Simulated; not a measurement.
# Si2Ir2Er, a composed functional: a self-consistent calculation at fixed positions

Program: an electronic-structure code (development build), plane waves with its own PAW datasets. The cell is a known structure type with other elements put in, then strained and with its atoms displaced. It was generated, and needn't be a real material.

## Input

Lengths are in Å, energies in eV and positions fractional. Keys for the starting density, mixing and convergence are left out.

```yaml
crystal:
  lattice:
    - [-0.021996, 3.836509, 0.020444]
    - [3.849708, -0.021996, 0.010324]
    - [1.900071, 1.879959, -5.107697]
  atoms:
    - { symbol: Si, position: [0.448859, 0.372746, 0.225201] }
    - { symbol: Si, position: [0.591159, 0.55435, 0.782782] }
    - { symbol: Ir, position: [0.821964, 0.335611, 0.471167] }
    - { symbol: Ir, position: [0.33155, 0.711178, 0.497128] }
    - { symbol: Er, position: [0.997499, 0.997103, 0.009599] }
kpoints:
  mp_grid: { grid: [5, 5, 4], shift: [0.5, 0.0, 0.5] }
magnetization:
  spin_polarized: false
scf:
  occupations: { method: fermi_dirac, width: 0.1479 }
  lower_state_search: "off"
hamiltonian:
  pseudopotentials: { kind: paw }
  xc: { exchange: rpbe, correlation: pbe }
basis:
  ecutwfc: 420
```

## Result

- Free energy: -37274.3555 eV per cell, -7454.8711 eV per atom (its zero depends on the PAW datasets)
- Energy extrapolated to zero smearing: -37273.8984 eV per cell
- Valence electrons: 64
- k-points at the start of the run: 50
- Spin: not polarised

Electrons near each atom are the smooth valence density's integral over a sphere (radii in Å: Si 1.40, Ir 1.40, Er 1.40). The spheres may overlap, only waves up to 11 Å⁻¹ are summed, and the values aren't ionic charges.

| Atom | Electrons |
|---|---|
| Si 1 | 4.49 |
| Si 2 | 4.58 |
| Ir 3 | 16.71 |
| Ir 4 | 16.70 |
| Er 5 | 20.21 |

Long-wave Fourier components of the smooth valence density, as its integral over the cell times exp(-iG·r), in electrons:

| h k l | d, Å | Re | Im |
|---|---|---|---|
| 0 0 1 | 5.123 | -8.22 | -3.94 |
| 0 1 0 | 3.610 | 4.62 | 0.94 |
| 1 0 0 | 3.605 | 12.6 | 1.00 |
| 0 1 1 | 3.597 | 21.0 | -1.50 |
| 1 0 1 | 3.580 | 16.7 | -1.40 |
| 1 -1 0 | 2.733 | -0.41 | 4.84 |
| 1 1 1 | 2.702 | 0.15 | 8.52 |
| 1 0 -1 | 2.564 | 12.5 | 1.44 |
| 0 1 -1 | 2.562 | 20.8 | -0.75 |
| 0 0 2 | 2.561 | 27.7 | 1.72 |
| 0 1 2 | 2.548 | 9.83 | -1.38 |
| 1 0 2 | 2.537 | 10.6 | -0.55 |
| 1 -1 -1 | 2.415 | 25.7 | -5.49 |
| 1 -1 1 | 2.408 | 25.3 | -3.95 |

This state isn't known to be the ground state.
